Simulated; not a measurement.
# Mn2F4, PBE: a self-consistent calculation at fixed positions

Program: an electronic-structure code (development build), plane waves with its own PAW datasets. The cell matches entry 9007535 of the Crystallography Open Database, at 0.980 times its volume per atom.

## Input

Lengths are in Å, energies in eV and positions fractional. Keys for the starting density, mixing and convergence are left out.

```yaml
crystal:
  lattice:
    - [4.841477, 0.0, 0.0]
    - [0.0, 4.841477, 0.0]
    - [0.0, 0.0, 3.288744]
  atoms:
    - { symbol: Mn, position: [0.0, 0.0, 0.0] }
    - { symbol: Mn, position: [0.5, 0.5, 0.5] }
    - { symbol: F, position: [0.3053, 0.3053, 0.0] }
    - { symbol: F, position: [0.1947, 0.8053, 0.5] }
    - { symbol: F, position: [0.6947, 0.6947, 0.0] }
    - { symbol: F, position: [0.8053, 0.1947, 0.5] }
kpoints:
  mp_grid: { grid: [4, 4, 6], shift: [0.0, 0.0, 0.5] }
magnetization:
  spin_polarized: false
scf:
  occupations: { method: fermi_dirac }
  lower_state_search: "off"
hamiltonian:
  pseudopotentials: { kind: paw }
  xc: pbe
basis:
  ecutwfc: 420
```

## Result

- Free energy: -11028.4791 eV per cell, -1838.0798 eV per atom (its zero depends on the PAW datasets)
- Energy extrapolated to zero smearing: -11028.2712 eV per cell
- Valence electrons: 58
- k-points at the start of the run: 18
- Spin: not polarised

Electrons near each atom are the smooth valence density's integral over a sphere (radii in Å: Mn 1.40, F 0.96). The spheres may overlap, only waves up to 11 Å⁻¹ are summed, and the values aren't ionic charges.

| Atom | Electrons |
|---|---|
| Mn 1 | 14.27 |
| Mn 2 | 14.27 |
| F 3 | 6.68 |
| F 4 | 6.68 |
| F 5 | 6.68 |
| F 6 | 6.68 |

Long-wave Fourier components of the smooth valence density, as its integral over the cell times exp(-iG·r), in electrons:

| h k l | d, Å | Re | Im |
|---|---|---|---|
| 1 1 0 | 3.423 | 24.8 | 0.00 |
| 1 -1 0 | 3.423 | 24.8 | 0.00 |
| 0 1 1 | 2.720 | 12.5 | 0.00 |
| 0 1 -1 | 2.720 | 12.5 | 0.00 |
| 1 0 1 | 2.720 | 12.5 | 0.00 |
| 1 0 -1 | 2.720 | 12.5 | 0.00 |
| 0 2 0 | 2.421 | 3.47 | 0.00 |
| 2 0 0 | 2.421 | 3.47 | 0.00 |
| 1 1 1 | 2.372 | -16.4 | 0.00 |
| 1 1 -1 | 2.372 | -16.4 | 0.00 |
| 1 -1 1 | 2.372 | 16.4 | 0.00 |
| 1 -1 -1 | 2.372 | 16.4 | 0.00 |
| 1 2 0 | 2.165 | 10.4 | 0.00 |
| 1 -2 0 | 2.165 | -10.4 | 0.00 |

This state isn't known to be the ground state.
